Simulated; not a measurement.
# Pr2Ge3Ag6, BLYP +U: a self-consistent calculation at fixed positions

Program: an electronic-structure code (development build), plane waves with its own PAW datasets. The cell is a known structure type with other elements put in, then strained and with its atoms displaced. It was generated, and needn't be a real material.

## Input

Lengths are in Å, energies in eV and positions fractional. Keys for the starting density, mixing and convergence are left out.

```yaml
crystal:
  lattice:
    - [8.120776, -0.025029, -0.017752]
    - [-4.082063, 6.960388, -0.04507]
    - [-0.009505, -0.033353, 4.367358]
  atoms:
    - { symbol: Pr, position: [0.34745, 0.672097, 0.993952], spin: 2.0 }
    - { symbol: Pr, position: [0.661877, 0.343787, 0.992444], spin: -2.0 }
    - { symbol: Ge, position: [0.364654, 0.014346, 0.489197] }
    - { symbol: Ge, position: [0.62088, 0.619042, 0.495683] }
    - { symbol: Ge, position: [0.983663, 0.367439, 0.49143] }
    - { symbol: Ag, position: [0.700463, 0.997559, 0.513717] }
    - { symbol: Ag, position: [0.277365, 0.268074, 0.493208] }
    - { symbol: Ag, position: [0.020612, 0.705908, 0.504542] }
    - { symbol: Ag, position: [0.179383, 0.995081, 0.036317] }
    - { symbol: Ag, position: [0.81139, 0.815893, 0.984672] }
    - { symbol: Ag, position: [0.989367, 0.192206, 0.980198] }
kpoints:
  mp_grid: { grid: [3, 3, 4], shift: [0.0, 0.5, 0.5] }
magnetization:
  spin_polarized: true
scf:
  occupations: { method: gaussian, width: 0.2538 }
hamiltonian:
  pseudopotentials: { kind: paw }
  xc: blyp
  hubbard:
    sites: [{ species: Pr, l: f, u_eff: 5.7 }]
    projectors: all-electron-ortho-atomic
basis:
  ecutwfc: 420
```

## Result

- Free energy: -72458.9673 eV per cell, -6587.1788 eV per atom (its zero depends on the PAW datasets)
- Energy extrapolated to zero smearing: -72458.8741 eV per cell
- Valence electrons: 182
- k-points at the start of the run: 18
- Spin: collinear
- Total spin moment of the cell: about 0.0 μB

Electrons near each atom are the smooth valence density's integral over a sphere (radii in Å: Pr 1.40, Ge 1.40, Ag 1.40). The spheres may overlap, only waves up to 11 Å⁻¹ are summed, and the values aren't ionic charges. The spin moments are the program's own, from other spheres that don't overlap.

| Atom | Electrons | Spin moment, μB |
|---|---|---|
| Pr 1 | 10.24 | 2.04 |
| Pr 2 | 10.29 | -2.04 |
| Ge 3 | 13.08 | 0.00 |
| Ge 4 | 12.93 | 0.00 |
| Ge 5 | 12.97 | 0.00 |
| Ag 6 | 18.07 | 0.00 |
| Ag 7 | 18.11 | 0.00 |
| Ag 8 | 18.10 | 0.00 |
| Ag 9 | 18.25 | 0.00 |
| Ag 10 | 18.20 | 0.00 |
| Ag 11 | 18.23 | 0.00 |

Long-wave Fourier components of the smooth valence density, as its integral over the cell times exp(-iG·r), in electrons:

| h k l | d, Å | Re | Im |
|---|---|---|---|
| 1 -1 0 | 7.030 | 21.4 | -1.32 |
| 1 0 0 | 6.992 | 23.7 | -0.38 |
| 0 1 0 | 6.947 | 25.1 | -1.46 |
| 0 0 1 | 4.367 | -18.6 | 0.02 |
| 2 -1 0 | 4.060 | -28.8 | 6.52 |
| 1 -2 0 | 4.034 | -15.1 | -6.70 |
| 1 1 0 | 4.012 | -17.4 | -12.1 |
| 1 0 -1 | 3.723 | 21.1 | 2.94 |
| 0 1 -1 | 3.723 | 14.0 | 3.70 |
| 1 -1 1 | 3.716 | 11.4 | 2.83 |
| 1 -1 -1 | 3.703 | 22.8 | 3.31 |
| 1 0 1 | 3.685 | 8.22 | 4.54 |
| 0 1 1 | 3.672 | 12.4 | 1.09 |
| 2 -2 0 | 3.515 | -14.3 | -1.94 |

A later search on this cell and these settings reached a state 1.4 meV per atom lower, so the state above isn't the ground state. An open f shell has many self-consistent states, and a run often ends in a higher one.
